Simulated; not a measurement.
# AlAsO4Ga4YLi, a composed functional: a self-consistent calculation at fixed positions

Program: an electronic-structure code (development build), plane waves with its own PAW datasets. The cell is a stack of two films. It was generated, and needn't be a real material.

## Input

Lengths are in Å, energies in eV and positions fractional. Keys for the starting density, mixing and convergence are left out.

```yaml
crystal:
  lattice:
    - [4.555901, 0.008725, 0.064825]
    - [-2.219169, 4.014026, 0.035261]
    - [0.160326, 0.189803, 11.688066]
  atoms:
    - { symbol: Al, position: [0.142695, 0.419069, 0.023765] }
    - { symbol: As, position: [0.167049, 0.428111, 0.306838] }
    - { symbol: O, position: [0.384652, 0.665926, 0.165472] }
    - { symbol: O, position: [0.118002, 0.061271, 0.094172] }
    - { symbol: O, position: [0.053146, 0.929554, 0.37875] }
    - { symbol: O, position: [0.776127, 0.402851, 0.250554] }
    - { symbol: Ga, position: [0.092566, 0.839661, 0.605204] }
    - { symbol: Ga, position: [0.108133, 0.869886, 0.89001] }
    - { symbol: Ga, position: [0.810219, 0.233101, 0.654685] }
    - { symbol: Ga, position: [0.760137, 0.176179, 0.889294] }
    - { symbol: "Y", position: [0.490453, 0.547929, 0.46727] }
    - { symbol: Li, position: [0.419826, 0.494401, 0.733896] }
kpoints:
  mp_grid: { grid: [5, 5, 2], shift: [0.5, 0.0, 0.0] }
magnetization:
  spin_polarized: false
scf:
  occupations: { method: cold, width: 0.0743 }
  lower_state_search: "off"
hamiltonian:
  pseudopotentials: { kind: paw }
  xc: { exchange: r2scan, correlation: pbesol }
basis:
  ecutwfc: 500
```

## Result

- Free energy: -26938.8931 eV per cell, -2244.9078 eV per atom (its zero depends on the PAW datasets)
- Energy extrapolated to zero smearing: -26938.8936 eV per cell
- Valence electrons: 108
- k-points at the start of the run: 26
- Spin: not polarised

Electrons near each atom are the smooth valence density's integral over a sphere (radii in Å: Al 1.40, As 1.40, O 0.95, Ga 1.40, Y 1.40, Li 1.40). The spheres may overlap, only waves up to 11 Å⁻¹ are summed, and the values aren't ionic charges.

| Atom | Electrons |
|---|---|
| Al 1 | 2.64 |
| As 2 | 14.43 |
| O 3 | 5.55 |
| O 4 | 5.53 |
| O 5 | 5.49 |
| O 6 | 5.49 |
| Ga 7 | 11.96 |
| Ga 8 | 11.93 |
| Ga 9 | 12.02 |
| Ga 10 | 12.14 |
| Y 11 | 8.93 |
| Li 12 | 2.61 |

Long-wave Fourier components of the smooth valence density, as its integral over the cell times exp(-iG·r), in electrons:

| h k l | d, Å | Re | Im |
|---|---|---|---|
| 0 0 1 | 11.680 | -6.77 | 2.45 |
| 0 0 2 | 5.840 | -6.01 | 7.01 |
| 0 1 0 | 4.017 | 1.28 | -5.15 |
| 1 0 0 | 3.989 | 24.7 | -7.84 |
| 1 -1 0 | 3.935 | -6.32 | 1.05 |
| 0 0 3 | 3.893 | 7.36 | 24.9 |
| 0 1 1 | 3.837 | 14.1 | 17.0 |
| 1 0 1 | 3.822 | -15.5 | 7.07 |
| 0 1 -1 | 3.761 | 11.0 | -24.7 |
| 1 -1 1 | 3.738 | 6.61 | -12.4 |
| 1 0 -1 | 3.729 | 16.6 | -3.29 |
| 1 -1 -1 | 3.720 | -18.7 | 11.8 |
| 0 1 2 | 3.361 | 15.9 | 9.16 |
| 1 0 2 | 3.357 | -0.96 | 1.06 |

This state isn't known to be the ground state.
